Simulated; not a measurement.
# Mo6Ru2, PBE with spin-orbit coupling: a self-consistent calculation at fixed positions

Program: an electronic-structure code (development build), plane waves with its own PAW datasets. The cell is a known structure type with other elements put in, at an estimated volume. It was generated, and needn't be a real material.

## Input

Lengths are in Å, energies in eV and positions fractional. Keys for the starting density, mixing and convergence are left out.

```yaml
crystal:
  lattice:
    - [3.19181927, 0.0, 0.0]
    - [1.59590914, -5.29041574, 0.0]
    - [0.0, 0.0, -8.73601863]
  atoms:
    - { symbol: Mo, position: [0.135, 0.73, 0.943], spin: 2, spin_axis: [0.0, 0.0, -1.0] }
    - { symbol: Mo, position: [0.865, 0.27, 0.443], spin: 2, spin_axis: [0.0, 0.0, -1.0] }
    - { symbol: Mo, position: [0.865, 0.27, 0.057], spin: 2, spin_axis: [0.0, 0.0, -1.0] }
    - { symbol: Mo, position: [0.135, 0.73, 0.557], spin: 2, spin_axis: [0.0, 0.0, -1.0] }
    - { symbol: Ru, position: [0.74, 0.52, 0.75], spin: 2, spin_axis: [0.0, 0.0, -1.0] }
    - { symbol: Ru, position: [0.26, 0.48, 0.25], spin: 2, spin_axis: [0.0, 0.0, -1.0] }
    - { symbol: Mo, position: [0.424, 0.152, 0.75], spin: 2, spin_axis: [0.0, 0.0, -1.0] }
    - { symbol: Mo, position: [0.576, 0.848, 0.25], spin: 2, spin_axis: [0.0, 0.0, -1.0] }
kpoints:
  mp_grid: { grid: [6, 4, 2], shift: [0.5, 0.0, 0.5] }
magnetization:
  noncollinear: true
  spin_orbit: true
scf:
  occupations: { method: fermi_dirac, width: 0.0546 }
hamiltonian:
  pseudopotentials: { kind: paw_fr }
  xc: pbe
basis:
  ecutwfc: 420
```

## Result

- Free energy: -41498.3652 eV per cell, -5187.2956 eV per atom (its zero depends on the PAW datasets)
- Energy extrapolated to zero smearing: -41498.3225 eV per cell
- Valence electrons: 116
- k-points at the start of the run: 12
- Spin: spinor wavefunctions, with every site's spin moment under 0.01 μB

Electrons near each atom are the smooth valence density's integral over a sphere (radii in Å: Mo 1.40, Ru 1.40). The spheres may overlap, only waves up to 11 Å⁻¹ are summed, and the values aren't ionic charges.

| Atom | Electrons |
|---|---|
| Mo 1 | 12.44 |
| Mo 2 | 12.44 |
| Mo 3 | 12.44 |
| Mo 4 | 12.44 |
| Ru 5 | 15.50 |
| Ru 6 | 15.50 |
| Mo 7 | 12.43 |
| Mo 8 | 12.43 |

Long-wave Fourier components of the smooth valence density, as its integral over the cell times exp(-iG·r), in electrons:

| h k l | d, Å | Re | Im |
|---|---|---|---|
| 0 1 0 | 5.290 | -19.2 | 0.00 |
| 0 1 1 | 4.525 | -0.62 | 0.00 |
| 0 1 -1 | 4.525 | 0.62 | 0.00 |
| 0 0 2 | 4.368 | -14.3 | 0.00 |
| 0 1 2 | 3.368 | 7.96 | 0.00 |
| 0 1 -2 | 3.368 | 7.96 | 0.00 |
| 1 0 0 | 3.056 | 5.55 | 0.00 |
| 1 1 0 | 3.056 | 5.56 | 0.00 |
| 1 0 1 | 2.884 | -4.05 | 0.00 |
| 1 0 -1 | 2.884 | 4.05 | 0.00 |
| 1 1 1 | 2.884 | 4.05 | 0.00 |
| 1 1 -1 | 2.884 | -4.05 | 0.00 |
| 0 2 0 | 2.645 | -13.5 | 0.00 |
| 0 1 3 | 2.551 | -30.4 | 0.00 |

This state isn't known to be the ground state.
